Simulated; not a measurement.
# Mg3Au3Gd3, a composed functional: a self-consistent calculation at fixed positions

Program: an electronic-structure code (development build), plane waves with its own PAW datasets. The cell is a crystal's, with a point defect. It was generated, and needn't be a real material.

## Input

Lengths are in Å, energies in eV and positions fractional. Keys for the starting density, mixing and convergence are left out.

```yaml
crystal:
  lattice:
    - [3.730948, 6.402563, -0.102862]
    - [-3.78933, 6.43627, -0.239741]
    - [0.074694, -0.10794, 4.19063]
  atoms:
    - { symbol: Mg, position: [0.755149, 0.252447, 0.507088] }
    - { symbol: Au, position: [0.240427, 0.010714, 0.509786] }
    - { symbol: Mg, position: [0.989282, 0.76179, 0.523867] }
    - { symbol: Au, position: [0.99114, 0.001068, 0.992682] }
    - { symbol: Mg, position: [0.329784, 0.335988, 0.496689] }
    - { symbol: Au, position: [0.669955, 0.660551, 0.487205] }
    - { symbol: Gd, position: [0.415602, 0.593472, 0.991738] }
    - { symbol: Gd, position: [0.590324, 0.995098, 0.997323] }
    - { symbol: Gd, position: [0.99785, 0.412744, 0.999903] }
kpoints:
  mp_grid: { grid: [3, 3, 4], shift: [0.0, 0.5, 0.0] }
magnetization:
  spin_polarized: false
scf:
  occupations: { method: fermi_dirac }
  lower_state_search: standard
hamiltonian:
  pseudopotentials: { kind: paw }
  xc: { exchange: r2scan, correlation: pbesol }
basis:
  ecutwfc: 500
```

## Result

- Free energy: -73370.2545 eV per cell, -8152.2505 eV per atom (its zero depends on the PAW datasets)
- Energy extrapolated to zero smearing: -73370.0609 eV per cell
- Valence electrons: 141
- k-points at the start of the run: 19
- Spin: not polarised

Electrons near each atom are the smooth valence density's integral over a sphere (radii in Å: Mg 1.40, Au 1.40, Gd 1.40). The spheres may overlap, only waves up to 11 Å⁻¹ are summed, and the values aren't ionic charges.

| Atom | Electrons |
|---|---|
| Mg 1 | 9.05 |
| Au 2 | 17.90 |
| Mg 3 | 9.08 |
| Au 4 | 18.02 |
| Mg 5 | 9.14 |
| Au 6 | 18.01 |
| Gd 7 | 15.86 |
| Gd 8 | 15.87 |
| Gd 9 | 15.88 |

Long-wave Fourier components of the smooth valence density, as its integral over the cell times exp(-iG·r), in electrons:

| h k l | d, Å | Re | Im |
|---|---|---|---|
| 0 1 0 | 6.507 | 10.1 | 6.31 |
| 1 0 0 | 6.463 | 3.75 | 1.28 |
| 1 1 0 | 6.413 | 2.11 | -15.7 |
| 0 0 1 | 4.184 | 0.73 | 2.74 |
| 1 -1 0 | 3.758 | 15.1 | 3.40 |
| 1 2 0 | 3.728 | 10.9 | 4.76 |
| 2 1 0 | 3.704 | 5.88 | -6.83 |
| 0 1 -1 | 3.615 | 2.79 | -5.06 |
| 1 1 -1 | 3.591 | 8.96 | 9.17 |
| 1 0 1 | 3.519 | 7.80 | 3.21 |
| 1 0 -1 | 3.506 | 5.03 | -0.22 |
| 0 1 1 | 3.431 | 2.16 | -1.14 |
| 1 1 1 | 3.424 | 6.26 | 12.6 |
| 0 2 0 | 3.253 | 22.2 | -5.07 |

This state isn't known to be the ground state.
